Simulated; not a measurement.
# ThAu2In, a composed functional: a self-consistent calculation at fixed positions

Program: an electronic-structure code (development build), plane waves with its own PAW datasets. The cell is strained, with displaced atoms. It was generated, and needn't be a real material.

## Input

Lengths are in Å, energies in eV and positions fractional. Keys for the starting density, mixing and convergence are left out.

```yaml
crystal:
  lattice:
    - [-0.076086, 3.659938, 3.62482]
    - [3.54948, -0.023772, 3.572507]
    - [3.586405, 3.64455, -0.060697]
  atoms:
    - { symbol: Th, position: [0.529483, 0.432486, 0.441281] }
    - { symbol: Au, position: [0.269491, 0.203323, 0.186484] }
    - { symbol: Au, position: [0.657611, 0.751148, 0.72852] }
    - { symbol: In, position: [0.062815, 0.924381, 0.007794] }
kpoints:
  mp_grid: { grid: [3, 3, 3], shift: [0, 0, 0] }
magnetization:
  spin_polarized: false
scf:
  occupations: { method: fermi_dirac, width: 0.039 }
hamiltonian:
  pseudopotentials: { kind: paw }
  xc:
    exchange: pbe
    correlation: pbe
    exx: { coeff: 0.173, omega: 0.279 }
basis:
  ecutwfc: 420
```

## Result

The hybrid ran on the mesh above. Its free energy and density were then corrected to a 4×4×4 mesh, by adding the change that a PBE run showed between the two meshes.

- Free energy: -45140.1427 eV per cell, -11285.0357 eV per atom (its zero depends on the PAW datasets)
- Valence electrons: 63
- k-points at the start of the run: 14
- Spin: not polarised

Electrons near each atom are the smooth valence density's integral over a sphere (radii in Å: Th 1.40, Au 1.40, In 1.40). The spheres may overlap, only waves up to 11 Å⁻¹ are summed, and the values aren't ionic charges.

| Atom | Electrons |
|---|---|
| Th 1 | 8.47 |
| Au 2 | 17.91 |
| Au 3 | 18.00 |
| In 4 | 11.53 |

Long-wave Fourier components of the smooth valence density, as its integral over the cell times exp(-iG·r), in electrons:

| h k l | d, Å | Re | Im |
|---|---|---|---|
| 1 0 0 | 4.250 | -7.34 | -4.81 |
| 0 0 1 | 4.226 | 7.39 | -1.79 |
| 0 1 0 | 4.168 | 7.12 | 2.36 |
| 1 1 1 | 4.132 | 6.01 | -2.05 |
| 1 0 1 | 3.664 | -10.2 | -15.5 |
| 1 1 0 | 3.628 | -11.0 | -7.72 |
| 0 1 1 | 3.604 | -12.3 | -3.01 |
| 1 0 -1 | 2.598 | 26.4 | -4.27 |
| 1 -1 0 | 2.584 | 23.9 | -4.88 |
| 0 1 -1 | 2.581 | 28.2 | 0.89 |
| 2 1 1 | 2.575 | 20.2 | 12.7 |
| 1 1 2 | 2.556 | 20.1 | 17.6 |
| 1 2 1 | 2.518 | 20.6 | 18.8 |
| 2 0 1 | 2.216 | 8.60 | 1.92 |

This state isn't known to be the ground state.
